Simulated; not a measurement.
# AgPr, RPBE: a self-consistent calculation at fixed positions

Program: an electronic-structure code (development build), plane waves with its own PAW datasets. The cell is a known structure type with other elements put in, at an estimated volume. It was generated, and needn't be a real material.

## Input

Lengths are in Å, energies in eV and positions fractional. Keys for the starting density, mixing and convergence are left out.

```yaml
crystal:
  lattice:
    - [3.69637, 0.0, 0.0]
    - [0.0, 3.69637, 0.0]
    - [0.0, 0.0, 3.69637]
  atoms:
    - { symbol: Ag, position: [0.0, 0.0, 0.0] }
    - { symbol: Pr, position: [0.5, 0.5, 0.5] }
kpoints:
  mp_grid: { grid: [5, 5, 5], shift: [0.0, 0.0, 0.0] }
magnetization:
  spin_polarized: false
scf:
  occupations: { method: fermi_dirac, width: 0.0481 }
  lower_state_search: "off"
hamiltonian:
  pseudopotentials: { kind: paw }
  xc: rpbe
basis:
  ecutwfc: 420
```

## Result

- Free energy: -14542.6343 eV per cell, -7271.3171 eV per atom (its zero depends on the PAW datasets)
- Energy extrapolated to zero smearing: -14542.5569 eV per cell
- Valence electrons: 32
- k-points at the start of the run: 10
- Spin: not polarised

Electrons near each atom are the smooth valence density's integral over a sphere (radii in Å: Ag 1.40, Pr 1.40). The spheres may overlap, only waves up to 11 Å⁻¹ are summed, and the values aren't ionic charges.

| Atom | Electrons |
|---|---|
| Ag 1 | 18.13 |
| Pr 2 | 10.42 |

Long-wave Fourier components of the smooth valence density, as its integral over the cell times exp(-iG·r), in electrons:

| h k l | d, Å | Re | Im |
|---|---|---|---|
| 0 0 1 | 3.696 | 7.23 | 0.00 |
| 0 1 0 | 3.696 | 7.23 | 0.00 |
| 1 0 0 | 3.696 | 7.23 | 0.00 |
| 0 1 1 | 2.614 | 15.8 | 0.00 |
| 0 1 -1 | 2.614 | 15.8 | 0.00 |
| 1 0 1 | 2.614 | 15.8 | 0.00 |
| 1 0 -1 | 2.614 | 15.8 | 0.00 |
| 1 1 0 | 2.614 | 15.8 | 0.00 |
| 1 -1 0 | 2.614 | 15.8 | 0.00 |
| 1 1 1 | 2.134 | 5.95 | 0.00 |
| 1 1 -1 | 2.134 | 5.95 | 0.00 |
| 1 -1 1 | 2.134 | 5.95 | 0.00 |
| 1 -1 -1 | 2.134 | 5.95 | 0.00 |
| 0 0 2 | 1.848 | 9.24 | 0.00 |

This state isn't known to be the ground state.
